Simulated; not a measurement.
# Pt4Al2Ca4, a composed functional: a self-consistent calculation at fixed positions

Program: an electronic-structure code (development build), plane waves with its own PAW datasets. The cell is disordered. It was generated, and needn't be a real material.

## Input

Lengths are in Å, energies in eV and positions fractional. Keys for the starting density, mixing and convergence are left out.

```yaml
crystal:
  lattice:
    - [5.811994, 0.466774, 0.95345]
    - [0.841506, 5.687624, -1.328228]
    - [0.746893, 0.532776, 6.578446]
  atoms:
    - { symbol: Pt, position: [0.874906, 0.830615, 0.122858] }
    - { symbol: Pt, position: [0.708771, 0.752629, 0.611882] }
    - { symbol: Pt, position: [0.101151, 0.651209, 0.722008] }
    - { symbol: Pt, position: [0.445408, 0.83563, 0.365129] }
    - { symbol: Al, position: [0.220115, 0.997185, 0.925079] }
    - { symbol: Al, position: [0.162444, 0.606273, 0.285972] }
    - { symbol: Ca, position: [0.458233, 0.236481, 0.631525] }
    - { symbol: Ca, position: [0.604933, 0.526036, 0.966585] }
    - { symbol: Ca, position: [0.864321, 0.311881, 0.258755] }
    - { symbol: Ca, position: [0.981335, 0.106153, 0.631416] }
kpoints:
  mp_grid: { grid: [3, 3, 3], shift: [0.5, 0.5, 0.0] }
magnetization:
  spin_polarized: false
scf:
  occupations: { method: fermi_dirac }
  lower_state_search: "off"
hamiltonian:
  pseudopotentials: { kind: paw }
  xc: { exchange: r2scan, correlation: pbesol }
basis:
  ecutwfc: 500
```

## Result

- Free energy: -58587.3538 eV per cell, -5858.7354 eV per atom (its zero depends on the PAW datasets)
- Energy extrapolated to zero smearing: -58587.2749 eV per cell
- Valence electrons: 118
- k-points at the start of the run: 14
- Spin: not polarised

Electrons near each atom are the smooth valence density's integral over a sphere (radii in Å: Pt 1.40, Al 1.40, Ca 1.40). The spheres may overlap, only waves up to 11 Å⁻¹ are summed, and the values aren't ionic charges.

| Atom | Electrons |
|---|---|
| Pt 1 | 17.14 |
| Pt 2 | 17.07 |
| Pt 3 | 17.10 |
| Pt 4 | 17.17 |
| Al 5 | 2.14 |
| Al 6 | 2.25 |
| Ca 7 | 8.69 |
| Ca 8 | 8.63 |
| Ca 9 | 8.60 |
| Ca 10 | 8.67 |

Long-wave Fourier components of the smooth valence density, as its integral over the cell times exp(-iG·r), in electrons:

| h k l | d, Å | Re | Im |
|---|---|---|---|
| 0 0 1 | 6.267 | -16.3 | 7.61 |
| 0 1 0 | 5.699 | 3.22 | 37.3 |
| 1 0 0 | 5.530 | 5.38 | 17.7 |
| 1 0 1 | 4.975 | 19.3 | 10.9 |
| 0 1 -1 | 4.682 | -8.17 | 7.93 |
| 1 1 0 | 4.513 | -8.18 | 1.76 |
| 0 1 1 | 3.867 | -8.14 | -12.8 |
| 1 1 1 | 3.851 | -6.33 | 6.97 |
| 1 -1 1 | 3.653 | 20.6 | -5.15 |
| 1 0 -1 | 3.629 | 3.07 | -0.41 |
| 1 -1 0 | 3.583 | 7.17 | 0.90 |
| 1 1 -1 | 3.498 | 26.4 | 12.8 |
| 1 0 2 | 3.178 | 2.74 | -12.3 |
| 0 0 2 | 3.133 | -11.6 | -23.1 |

This state isn't known to be the ground state.
